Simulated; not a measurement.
# Sb2Fe2Se6, a composed functional: a self-consistent calculation at fixed positions

Program: an electronic-structure code (development build), plane waves with its own PAW datasets. The cell is a known structure type with other elements put in, at an estimated volume. It was generated, and needn't be a real material.

## Input

Lengths are in Å, energies in eV and positions fractional. Keys for the starting density, mixing and convergence are left out.

```yaml
crystal:
  lattice:
    - [6.563673, 0.0, 0.0]
    - [-3.281836, 5.684308, 0.0]
    - [-3.281836, 1.894769, 6.914643]
  atoms:
    - { symbol: Sb, position: [0.5569, 0.4431, 0.6707] }
    - { symbol: Fe, position: [0.8313, 0.1687, 0.4939] }
    - { symbol: Fe, position: [0.1658, 0.8342, 0.4974] }
    - { symbol: Se, position: [0.5697, 0.0582, 0.7438] }
    - { symbol: Se, position: [0.9418, 0.7677, 0.7438] }
    - { symbol: Se, position: [0.2323, 0.4303, 0.7438] }
    - { symbol: Sb, position: [0.4437, 0.5563, 0.3311] }
    - { symbol: Se, position: [0.4115, 0.917, 0.24] }
    - { symbol: Se, position: [0.083, 0.2545, 0.24] }
    - { symbol: Se, position: [0.7455, 0.5885, 0.24] }
kpoints:
  mp_grid: { grid: [2, 2, 2], shift: [0, 0, 0] }
magnetization:
  spin_polarized: false
scf:
  occupations: { method: fermi_dirac }
hamiltonian:
  pseudopotentials: { kind: paw }
  xc:
    exchange: pbe
    correlation: pbe
    exx: { coeff: 0.382, omega: 0.173 }
basis:
  ecutwfc: 420
```

## Result

The hybrid ran on the mesh above. Its free energy and density were then corrected to a 4×4×3 mesh, by adding the change that a PBE run showed between the two meshes.

- Free energy: -54763.3775 eV per cell, -5476.3377 eV per atom (its zero depends on the PAW datasets)
- Valence electrons: 158
- k-points at the start of the run: 4
- Spin: not polarised

Electrons near each atom are the smooth valence density's integral over a sphere (radii in Å: Sb 1.40, Fe 1.40, Se 1.40). The spheres may overlap, only waves up to 11 Å⁻¹ are summed, and the values aren't ionic charges.

| Atom | Electrons |
|---|---|
| Sb 1 | 13.63 |
| Fe 2 | 14.88 |
| Fe 3 | 15.00 |
| Se 4 | 15.07 |
| Se 5 | 15.07 |
| Se 6 | 15.07 |
| Sb 7 | 13.90 |
| Se 8 | 15.19 |
| Se 9 | 15.19 |
| Se 10 | 15.19 |

Long-wave Fourier components of the smooth valence density, as its integral over the cell times exp(-iG·r), in electrons:

| h k l | d, Å | Re | Im |
|---|---|---|---|
| 0 0 1 | 6.915 | -41.2 | -0.76 |
| 1 0 0 | 5.482 | -7.12 | -3.20 |
| 1 -1 -1 | 5.482 | -7.12 | 3.20 |
| 0 1 0 | 5.482 | -7.12 | 3.20 |
| 1 0 -1 | 4.985 | 1.37 | -1.65 |
| 1 -1 0 | 4.985 | 1.37 | 1.65 |
| 0 1 1 | 4.985 | 1.37 | 1.65 |
| 1 0 1 | 3.831 | -6.93 | 1.51 |
| 1 -1 -2 | 3.831 | -6.93 | -1.51 |
| 0 1 -1 | 3.831 | -6.93 | -1.51 |
| 0 0 2 | 3.457 | -56.4 | -5.77 |
| 1 0 -2 | 3.351 | 15.0 | 2.32 |
| 1 -1 1 | 3.351 | 15.0 | -2.32 |
| 0 1 2 | 3.351 | 15.0 | -2.32 |

This state isn't known to be the ground state.
